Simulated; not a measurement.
# MoC, PBE: a self-consistent calculation at fixed positions

Program: an electronic-structure code (development build), plane waves with its own PAW datasets. The cell is a known structure type with other elements put in, then strained and with its atoms displaced. It was generated, and needn't be a real material.

## Input

Lengths are in Å, energies in eV and positions fractional. Keys for the starting density, mixing and convergence are left out.

```yaml
crystal:
  lattice:
    - [0.017927, 2.333919, 2.326294]
    - [2.419453, 0.009275, 2.334946]
    - [2.423573, 2.346691, 0.005155]
  atoms:
    - { symbol: Mo, position: [0.027698, 0.044752, 0.907511] }
    - { symbol: C, position: [0.408721, 0.520194, 0.547747] }
kpoints:
  mp_grid: { grid: [7, 7, 7], shift: [0.5, 0.0, 0.5] }
magnetization:
  spin_polarized: false
scf:
  occupations: { method: fermi_dirac }
  lower_state_search: "off"
hamiltonian:
  pseudopotentials: { kind: paw }
  xc: pbe
basis:
  ecutwfc: 420
```

## Result

- Free energy: -5205.6496 eV per cell, -2602.8248 eV per atom (its zero depends on the PAW datasets)
- Energy extrapolated to zero smearing: -5205.6178 eV per cell
- Valence electrons: 18
- k-points at the start of the run: 172
- Spin: not polarised

Electrons near each atom are the smooth valence density's integral over a sphere (radii in Å: Mo 1.40, C 1.06). The spheres may overlap, only waves up to 11 Å⁻¹ are summed, and the values aren't ionic charges.

| Atom | Electrons |
|---|---|
| Mo 1 | 12.63 |
| C 2 | 3.77 |

Long-wave Fourier components of the smooth valence density, as the integral over the cell of the density times exp(-iG·r), in electrons:

| h k l | d, Å | Re | Im |
|---|---|---|---|
| 1 1 1 | 2.735 | 4.76 | 0.55 |
| 0 0 1 | 2.727 | 3.73 | 4.49 |
| 0 1 0 | 2.721 | 4.51 | -1.66 |
| 1 0 0 | 2.708 | 4.99 | -2.39 |
| 0 1 1 | 2.412 | 7.17 | 1.01 |
| 1 0 1 | 2.336 | 6.71 | 2.65 |
| 1 1 0 | 2.328 | 6.42 | -1.73 |
| 1 1 2 | 1.686 | 3.03 | 1.85 |
| 1 2 1 | 1.680 | 3.57 | -0.41 |
| 1 0 -1 | 1.670 | 2.58 | -1.49 |
| 1 -1 0 | 1.670 | 3.48 | 0.77 |
| 0 1 -1 | 1.650 | 2.50 | -2.03 |
| 2 1 1 | 1.648 | 3.30 | 0.30 |
| 1 2 2 | 1.452 | 1.52 | 0.88 |

This state isn't known to be the ground state.
